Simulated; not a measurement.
# Mn2F4, r2SCAN +U: a self-consistent calculation at fixed positions

Program: an electronic-structure code (development build), plane waves with its own PAW datasets. The cell is strained, with displaced atoms. It was generated, and needn't be a real material.

## Input

Lengths are in Å, energies in eV and positions fractional. Keys for the starting density, mixing and convergence are left out.

```yaml
crystal:
  lattice:
    - [4.728937, -0.013532, -0.016496]
    - [-0.013532, 4.817235, 0.051783]
    - [-0.011206, 0.035176, 3.223601]
  atoms:
    - { symbol: Mn, position: [0.996424, 0.02615, 0.013066], spin: 4.5 }
    - { symbol: Mn, position: [0.507487, 0.499178, 0.544244], spin: -4.5 }
    - { symbol: F, position: [0.31702, 0.309212, 0.084953], spin: 0.0 }
    - { symbol: F, position: [0.192249, 0.796327, 0.4657], spin: 0.0 }
    - { symbol: F, position: [0.6743, 0.70569, 0.94185], spin: 0.0 }
    - { symbol: F, position: [0.767048, 0.20967, 0.517438], spin: 0.0 }
kpoints:
  mp_grid: { grid: [4, 4, 6], shift: [0.0, 0.5, 0.5] }
magnetization:
  spin_polarized: true
scf:
  occupations: { method: fermi_dirac, width: 0.041 }
hamiltonian:
  pseudopotentials: { kind: paw }
  xc: r2scan
  hubbard: { projectors: atomic, sites: [{ species: Mn, l: d, u_eff: 4.76 }] }
basis:
  ecutwfc: 500
```

## Result

- Free energy: -11049.8926 eV per cell, -1841.6488 eV per atom (its zero depends on the PAW datasets)
- Energy extrapolated to zero smearing: -11049.8926 eV per cell
- Valence electrons: 58
- k-points at the start of the run: 48
- Spin: collinear
- Total spin moment of the cell: about 0.0 μB

Electrons near each atom are the smooth valence density's integral over a sphere (radii in Å: Mn 1.40, F 0.96). The spheres may overlap, only waves up to 11 Å⁻¹ are summed, and the values aren't ionic charges. The spin moments are the program's own, from other spheres that don't overlap.

| Atom | Electrons | Spin moment, μB |
|---|---|---|
| Mn 1 | 14.04 | 4.21 |
| Mn 2 | 14.90 | -3.90 |
| F 3 | 6.82 | -0.02 |
| F 4 | 6.78 | 0.01 |
| F 5 | 6.84 | -0.04 |
| F 6 | 6.83 | 0.00 |

Long-wave Fourier components of the smooth valence density, as its integral over the cell times exp(-iG·r), in electrons:

| h k l | d, Å | Re | Im |
|---|---|---|---|
| 0 1 0 | 4.816 | -0.86 | -1.93 |
| 1 0 0 | 4.729 | -2.65 | 1.07 |
| 1 -1 0 | 3.384 | 23.1 | 0.81 |
| 1 1 0 | 3.365 | 24.9 | -0.57 |
| 0 0 1 | 3.223 | -0.67 | 0.59 |
| 0 1 1 | 2.706 | 10.4 | -4.07 |
| 1 0 -1 | 2.672 | 18.3 | 3.16 |
| 1 0 1 | 2.655 | 6.66 | -3.91 |
| 0 1 -1 | 2.652 | 15.7 | 2.26 |
| 0 2 0 | 2.408 | 1.72 | -1.79 |
| 2 0 0 | 2.364 | 3.68 | -2.88 |
| 1 -1 -1 | 2.357 | 17.6 | 2.61 |
| 1 1 1 | 2.340 | -12.2 | -0.34 |
| 1 1 -1 | 2.316 | -17.7 | -3.65 |

This state isn't known to be the ground state.
